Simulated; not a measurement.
# Ag4O4, PBE: a self-consistent calculation at fixed positions

Program: an electronic-structure code (development build), plane waves with its own PAW datasets. The cell is strained, with displaced atoms. It was generated, and needn't be a real material.

## Input

Lengths are in Å, energies in eV and positions fractional. Keys for the starting density, mixing and convergence are left out.

```yaml
crystal:
  lattice:
    - [5.80514, -0.054147, 0.059288]
    - [-0.032181, 3.33999, 0.035485]
    - [-1.586054, 0.068759, 5.151655]
  atoms:
    - { symbol: Ag, position: [0.959806, 0.021408, 0.007141] }
    - { symbol: Ag, position: [0.988566, 0.512087, 0.493064] }
    - { symbol: Ag, position: [0.539078, 0.953639, 0.511546] }
    - { symbol: Ag, position: [0.498816, 0.479989, 0.036425] }
    - { symbol: O, position: [0.254835, 0.343437, 0.222485] }
    - { symbol: O, position: [0.736036, 0.781344, 0.260108] }
    - { symbol: O, position: [0.694111, 0.604685, 0.777481] }
    - { symbol: O, position: [0.328854, 0.151884, 0.782647] }
kpoints:
  mp_grid: { grid: [3, 5, 4], shift: [0.0, 0.0, 0.0] }
magnetization:
  spin_polarized: false
scf:
  occupations: { method: fermi_dirac, width: 0.031 }
  lower_state_search: "off"
hamiltonian:
  pseudopotentials: { kind: paw }
  xc: pbe
basis:
  ecutwfc: 420
```

## Result

- Free energy: -32619.5737 eV per cell, -4077.4467 eV per atom (its zero depends on the PAW datasets)
- Energy extrapolated to zero smearing: -32619.5692 eV per cell
- Valence electrons: 100
- k-points at the start of the run: 31
- Spin: not polarised

Electrons near each atom are the smooth valence density's integral over a sphere (radii in Å: Ag 1.40, O 0.95). The spheres may overlap, only waves up to 11 Å⁻¹ are summed, and the values aren't ionic charges.

| Atom | Electrons |
|---|---|
| Ag 1 | 18.09 |
| Ag 2 | 18.24 |
| Ag 3 | 18.38 |
| Ag 4 | 19.03 |
| O 5 | 5.57 |
| O 6 | 5.80 |
| O 7 | 5.67 |
| O 8 | 5.60 |

Long-wave Fourier components of the smooth valence density, as its integral over the cell times exp(-iG·r), in electrons:

| h k l | d, Å | Re | Im |
|---|---|---|---|
| 1 0 0 | 5.565 | -5.11 | 9.49 |
| 0 0 1 | 5.167 | 2.22 | -4.03 |
| 1 0 -1 | 4.473 | -0.95 | 0.11 |
| 1 0 1 | 3.342 | -1.49 | -4.45 |
| 0 1 0 | 3.339 | -3.14 | 1.09 |
| 1 -1 0 | 2.878 | 13.9 | 4.95 |
| 1 1 0 | 2.848 | -13.3 | 0.88 |
| 0 1 1 | 2.832 | 1.37 | -4.42 |
| 2 0 -1 | 2.805 | -1.25 | 10.2 |
| 2 0 0 | 2.783 | 30.6 | 2.42 |
| 0 1 -1 | 2.778 | -0.41 | -12.4 |
| 1 -1 -1 | 2.712 | 36.2 | 3.47 |
| 1 0 -2 | 2.648 | 5.91 | 0.42 |
| 1 1 -1 | 2.640 | 36.1 | 4.11 |

This state isn't known to be the ground state.
